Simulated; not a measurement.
# Ho4S4P2Cu2, r2SCAN: a self-consistent calculation at fixed positions

Program: an electronic-structure code (development build), plane waves with its own PAW datasets. The cell is a stack of two films. It was generated, and needn't be a real material.

## Input

Lengths are in Å, energies in eV and positions fractional. Keys for the starting density, mixing and convergence are left out.

```yaml
crystal:
  lattice:
    - [4.163639, -0.088671, -0.011315]
    - [2.005027, 3.655413, 0.006506]
    - [-0.059535, 0.073897, 22.021966]
  atoms:
    - { symbol: Ho, position: [0.390044, 0.249888, 0.063819] }
    - { symbol: Ho, position: [0.66771, 0.585204, 0.197412] }
    - { symbol: Ho, position: [0.018514, 0.904537, 0.341995] }
    - { symbol: Ho, position: [0.386802, 0.209721, 0.470077] }
    - { symbol: S, position: [0.473291, 0.324463, 0.733535] }
    - { symbol: S, position: [0.827408, 0.667016, 0.662945] }
    - { symbol: S, position: [0.546308, 0.282288, 0.852299] }
    - { symbol: S, position: [0.855954, 0.658848, 0.958523] }
    - { symbol: P, position: [0.470132, 0.36199, 0.590411] }
    - { symbol: P, position: [0.869634, 0.620115, 0.806039] }
    - { symbol: Cu, position: [0.193142, 0.970696, 0.586079] }
    - { symbol: Cu, position: [0.187851, 0.97679, 0.815816] }
kpoints:
  mp_grid: { grid: [5, 5, 1], shift: [0.5, 0.0, 0.0] }
magnetization:
  spin_polarized: false
scf:
  occupations: { method: fermi_dirac }
hamiltonian:
  pseudopotentials: { kind: paw }
  xc: r2scan
basis:
  ecutwfc: 500
```

## Result

- Free energy: -63710.4701 eV per cell, -5309.2058 eV per atom (its zero depends on the PAW datasets)
- Energy extrapolated to zero smearing: -63709.5501 eV per cell
- Valence electrons: 156
- k-points at the start of the run: 13
- Spin: not polarised

Electrons near each atom are the smooth valence density's integral over a sphere (radii in Å: Ho 1.40, S 1.32, P 1.39, Cu 1.40). The spheres may overlap, only waves up to 11 Å⁻¹ are summed, and the values aren't ionic charges.

| Atom | Electrons |
|---|---|
| Ho 1 | 18.69 |
| Ho 2 | 18.76 |
| Ho 3 | 18.76 |
| Ho 4 | 18.81 |
| S 5 | 4.99 |
| S 6 | 4.95 |
| S 7 | 5.14 |
| S 8 | 4.99 |
| P 9 | 4.34 |
| P 10 | 4.27 |
| Cu 11 | 18.49 |
| Cu 12 | 18.53 |

Long-wave Fourier components of the smooth valence density, as its integral over the cell times exp(-iG·r), in electrons:

| h k l | d, Å | Re | Im |
|---|---|---|---|
| 0 0 1 | 22.021 | -11.3 | 2.46 |
| 0 0 2 | 11.011 | -1.40 | -2.86 |
| 0 0 3 | 7.340 | -19.8 | -5.25 |
| 0 0 4 | 5.505 | -8.01 | -32.0 |
| 0 0 5 | 4.404 | 28.4 | -11.3 |
| 0 1 0 | 3.697 | 25.2 | -9.17 |
| 1 0 0 | 3.693 | -7.82 | -30.1 |
| 0 0 6 | 3.670 | 14.4 | -1.44 |
| 0 1 1 | 3.650 | -18.1 | 15.4 |
| 1 0 -1 | 3.647 | -31.4 | 9.79 |
| 0 1 -1 | 3.642 | -26.2 | -18.3 |
| 1 0 1 | 3.638 | 11.3 | 21.3 |
| 1 1 0 | 3.563 | 1.81 | -6.56 |
| 1 1 -1 | 3.518 | -20.7 | -4.00 |

This state isn't known to be the ground state.
